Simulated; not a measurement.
# B2Rh2Ba, PBE: a self-consistent calculation at fixed positions

Program: an electronic-structure code (development build), plane waves with its own PAW datasets. The cell is a crystal's, with a point defect. It was generated, and needn't be a real material.

## Input

Lengths are in Å, energies in eV and positions fractional. Keys for the starting density, mixing and convergence are left out.

```yaml
crystal:
  lattice:
    - [-0.009673, 3.932671, -0.038875]
    - [3.998457, -0.009673, -0.00779]
    - [2.005585, 2.017353, -5.852238]
  atoms:
    - { symbol: B, position: [0.763021, 0.25157, 0.486244] }
    - { symbol: Rh, position: [0.242121, 0.763421, 0.494308] }
    - { symbol: Ba, position: [0.998682, 0.994679, 0.001195] }
    - { symbol: Rh, position: [0.326928, 0.334762, 0.355975] }
    - { symbol: B, position: [0.693894, 0.690286, 0.630425] }
kpoints:
  mp_grid: { grid: [5, 5, 3], shift: [0.0, 0.0, 0.0] }
magnetization:
  spin_polarized: false
scf:
  occupations: { method: fermi_dirac }
  lower_state_search: "off"
hamiltonian:
  pseudopotentials: { kind: paw }
  xc: pbe
basis:
  ecutwfc: 420
```

## Result

- Free energy: -19064.2376 eV per cell, -3812.8475 eV per atom (its zero depends on the PAW datasets)
- Energy extrapolated to zero smearing: -19064.1987 eV per cell
- Valence electrons: 50
- k-points at the start of the run: 38
- Spin: not polarised

Electrons near each atom are the smooth valence density's integral over a sphere (radii in Å: B 1.15, Rh 1.40, Ba 1.40). The spheres may overlap, only waves up to 11 Å⁻¹ are summed, and the values aren't ionic charges.

| Atom | Electrons |
|---|---|
| B 1 | 2.68 |
| Rh 2 | 17.06 |
| Ba 3 | 7.37 |
| Rh 4 | 17.11 |
| B 5 | 2.68 |

Long-wave Fourier components of the smooth valence density, as its integral over the cell times exp(-iG·r), in electrons:

| h k l | d, Å | Re | Im |
|---|---|---|---|
| 0 0 1 | 5.828 | -21.0 | -10.7 |
| 0 1 1 | 3.787 | -1.30 | -0.54 |
| 0 1 0 | 3.777 | -1.22 | 1.72 |
| 1 0 1 | 3.748 | -2.21 | 20.4 |
| 1 0 0 | 3.704 | -0.90 | -19.9 |
| 0 0 2 | 2.914 | 12.1 | 9.75 |
| 1 -1 0 | 2.811 | 3.17 | -0.88 |
| 1 1 1 | 2.797 | 2.98 | -1.15 |
| 0 1 2 | 2.792 | 14.0 | 6.35 |
| 1 0 2 | 2.791 | 14.9 | -10.9 |
| 0 1 -1 | 2.781 | 12.8 | -7.71 |
| 1 0 -1 | 2.737 | 13.1 | 10.1 |
| 1 -1 1 | 2.543 | 6.43 | -5.21 |
| 1 1 2 | 2.538 | 5.47 | -5.21 |

This state isn't known to be the ground state.
